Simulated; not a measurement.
# Gd2O4H2, PBE +U: a self-consistent calculation at fixed positions

Program: an electronic-structure code (development build), plane waves with its own PAW datasets. The cell is a known structure type with other elements put in, at an estimated volume. It was generated, and needn't be a real material.

## Input

Lengths are in Å, energies in eV and positions fractional. Keys for the starting density, mixing and convergence are left out.

```yaml
crystal:
  lattice:
    - [5.7190766, 0.0, 0.0]
    - [0.0, 5.13407896, 0.0]
    - [0.0, 0.0, 3.46828388]
  atoms:
    - { symbol: Gd, position: [0.0, 0.29, 0.0] }
    - { symbol: Gd, position: [0.5, 0.71, 0.5] }
    - { symbol: O, position: [0.35, 0.475, 0.0] }
    - { symbol: O, position: [0.85, 0.525, 0.5] }
    - { symbol: O, position: [0.648, 0.007, 0.0] }
    - { symbol: O, position: [0.148, 0.993, 0.5] }
    - { symbol: H, position: [0.529, 0.22, 0.0] }
    - { symbol: H, position: [0.029, 0.78, 0.5] }
kpoints:
  mp_grid: { grid: [3, 4, 5], shift: [0.5, 0.5, 0.0] }
magnetization:
  spin_polarized: true
scf:
  occupations: { method: fermi_dirac }
hamiltonian:
  pseudopotentials: { kind: paw }
  xc: pbe
  hubbard:
    projectors: all-electron-ortho-atomic
    sites: [{ species: Gd, l: f, u_eff: 5.1 }]
basis:
  ecutwfc: 420
```

## Result

- Free energy: -20974.2917 eV per cell, -2621.7865 eV per atom (its zero depends on the PAW datasets)
- Energy extrapolated to zero smearing: -20974.2917 eV per cell
- Valence electrons: 62
- k-points at the start of the run: 30 (the crystal's symmetry wasn't imposed)
- Spin: collinear
- Total spin moment of the cell: about 0.0 μB

Electrons near each atom are the smooth valence density's integral over a sphere (radii in Å: Gd 1.40, O 0.95, H 0.66). The spheres may overlap, only waves up to 11 Å⁻¹ are summed, and the values aren't ionic charges. The spin moments are the program's own, from other spheres that don't overlap.

| Atom | Electrons | Spin moment, μB |
|---|---|---|
| Gd 1 | 15.75 | -6.82 |
| Gd 2 | 15.75 | 6.82 |
| O 3 | 5.71 | -0.01 |
| O 4 | 5.71 | 0.01 |
| O 5 | 5.64 | -0.01 |
| O 6 | 5.64 | 0.01 |
| H 7 | 0.58 | 0.00 |
| H 8 | 0.58 | 0.00 |

Long-wave Fourier components of the smooth valence density, as the integral over the cell of the density times exp(-iG·r), in electrons:

| h k l | d, Å | Re | Im |
|---|---|---|---|
| 0 1 0 | 5.134 | -6.65 | 0.00 |
| 1 1 0 | 3.821 | -0.70 | -21.6 |
| 1 -1 0 | 3.821 | 0.70 | 21.6 |
| 1 0 1 | 2.966 | 8.93 | 0.02 |
| 1 0 -1 | 2.966 | 8.93 | 0.02 |
| 0 1 1 | 2.874 | 0.00 | -22.2 |
| 0 1 -1 | 2.874 | 0.00 | -22.2 |
| 2 0 0 | 2.860 | 15.7 | -0.30 |
| 1 1 1 | 2.568 | -4.74 | 13.0 |
| 1 1 -1 | 2.568 | -4.74 | 13.0 |
| 1 -1 1 | 2.568 | -4.74 | 13.0 |
| 1 -1 -1 | 2.568 | -4.74 | 13.0 |
| 0 2 0 | 2.567 | -0.81 | 0.00 |
| 2 1 0 | 2.498 | -4.03 | -15.0 |

This state isn't known to be the ground state.
